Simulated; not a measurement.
# N2Ag2O2C2, PBE with spin-orbit coupling: a self-consistent calculation at fixed positions

Program: an electronic-structure code (development build), plane waves with its own PAW datasets. The cell is strained, with displaced atoms. It was generated, and needn't be a real material.

## Input

Lengths are in Å, energies in eV and positions fractional. Keys for the starting density, mixing and convergence are left out.

```yaml
crystal:
  lattice:
    - [5.627631, 0.08019, -0.012295]
    - [0.093362, 6.650205, 0.043618]
    - [-0.007674, 0.023383, 3.470719]
  atoms:
    - { symbol: "N", position: [0.806805, 0.239952, 0.198631] }
    - { symbol: "N", position: [0.224957, 0.739273, 0.791009] }
    - { symbol: Ag, position: [0.005443, 0.991125, 0.004535] }
    - { symbol: Ag, position: [0.993929, 0.487793, 0.021884] }
    - { symbol: O, position: [0.371376, 0.262497, 0.401789] }
    - { symbol: O, position: [0.639711, 0.746533, 0.564764] }
    - { symbol: C, position: [0.567938, 0.248464, 0.290485] }
    - { symbol: C, position: [0.422977, 0.742086, 0.681281] }
kpoints:
  mp_grid: { grid: [3, 3, 5], shift: [0.5, 0.0, 0.5] }
magnetization:
  noncollinear: true
  spin_orbit: true
scf:
  occupations: { method: gaussian, width: 0.2567 }
hamiltonian:
  pseudopotentials: { kind: paw_fr }
  xc: pbe
basis:
  ecutwfc: 420
```

## Result

- Free energy: -17586.3181 eV per cell, -2198.2898 eV per atom (its zero depends on the PAW datasets)
- Energy extrapolated to zero smearing: -17586.3181 eV per cell
- Valence electrons: 68
- k-points at the start of the run: 23
- Spin: spinor wavefunctions, with every site's spin moment under 0.01 μB

Electrons near each atom are the smooth valence density's integral over a sphere (radii in Å: N 1.02, Ag 1.40, O 0.95, C 1.06). The spheres may overlap, only waves up to 11 Å⁻¹ are summed, and the values aren't ionic charges.

| Atom | Electrons |
|---|---|
| N 1 | 5.04 |
| N 2 | 5.38 |
| Ag 3 | 17.99 |
| Ag 4 | 17.97 |
| O 5 | 5.97 |
| O 6 | 5.80 |
| C 7 | 5.08 |
| C 8 | 5.24 |

Long-wave Fourier components of the smooth valence density, as its integral over the cell times exp(-iG·r), in electrons:

| h k l | d, Å | Re | Im |
|---|---|---|---|
| 0 1 0 | 6.648 | -0.70 | -0.28 |
| 1 0 0 | 5.626 | 22.5 | 0.02 |
| 1 1 0 | 4.356 | 3.42 | -1.18 |
| 1 -1 0 | 4.236 | -2.31 | 0.59 |
| 0 0 1 | 3.470 | 19.8 | -3.16 |
| 0 2 0 | 3.324 | 5.57 | 2.87 |
| 0 1 1 | 3.094 | -14.6 | -0.31 |
| 0 1 -1 | 3.060 | 15.5 | -2.31 |
| 1 0 -1 | 2.960 | 26.8 | 1.74 |
| 1 0 1 | 2.947 | 36.2 | -2.03 |
| 1 2 0 | 2.898 | 32.6 | 3.03 |
| 1 -2 0 | 2.827 | 31.0 | -2.74 |
| 2 0 0 | 2.813 | 19.7 | 1.38 |
| 1 1 1 | 2.721 | 10.6 | 0.96 |

This state isn't known to be the ground state.
